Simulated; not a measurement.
# Th, PBE: a self-consistent calculation at fixed positions

Program: an electronic-structure code (development build), plane waves with its own PAW datasets. The cell is a known structure type with other elements put in, then strained and with its atoms displaced. It was generated, and needn't be a real material.

## Input

Lengths are in Å, energies in eV and positions fractional. Keys for the starting density, mixing and convergence are left out.

```yaml
crystal:
  lattice:
    - [0.004337, 2.634492, 2.673922]
    - [2.583208, 0.048324, 2.629934]
    - [2.625878, 2.633174, 0.005654]
  atoms:
    - { symbol: Th, position: [0.986721, 0.001828, 0.005524] }
kpoints:
  mp_grid: { grid: [6, 6, 6], shift: [0.0, 0.5, 0.5] }
magnetization:
  spin_polarized: false
scf:
  occupations: { method: fermi_dirac }
  lower_state_search: "off"
hamiltonian:
  pseudopotentials: { kind: paw }
  xc: pbe
basis:
  ecutwfc: 420
```

## Result

- Free energy: -13233.5845 eV per cell, -13233.5845 eV per atom (its zero depends on the PAW datasets)
- Energy extrapolated to zero smearing: -13233.5476 eV per cell
- Valence electrons: 12
- k-points at the start of the run: 108
- Spin: not polarised

Electrons near each atom are the smooth valence density's integral over a sphere (radii in Å: Th 1.40). The spheres may overlap, only waves up to 11 Å⁻¹ are summed, and the values aren't ionic charges.

| Atom | Electrons |
|---|---|
| Th 1 | 8.55 |

Long-wave Fourier components of the smooth valence density, as its integral over the cell times exp(-iG·r), in electrons:

| h k l | d, Å | Re | Im |
|---|---|---|---|
| 1 1 1 | 3.048 | 3.85 | 0.14 |
| 1 0 0 | 3.040 | 3.82 | 0.32 |
| 0 0 1 | 3.039 | 3.82 | -0.13 |
| 0 1 0 | 2.974 | 3.65 | -0.04 |
| 1 1 0 | 2.648 | 2.80 | 0.20 |
| 1 0 1 | 2.609 | 2.70 | 0.13 |
| 0 1 1 | 2.602 | 2.69 | -0.12 |
| 2 1 1 | 1.877 | 0.76 | 0.09 |
| 1 0 -1 | 1.870 | 0.75 | 0.09 |
| 1 1 2 | 1.859 | 0.72 | 0.00 |
| 1 2 1 | 1.842 | 0.68 | 0.02 |
| 0 1 -1 | 1.841 | 0.67 | 0.02 |
| 1 -1 0 | 1.826 | 0.62 | 0.06 |
| 2 1 2 | 1.589 | -0.02 | 0.00 |

This state isn't known to be the ground state.
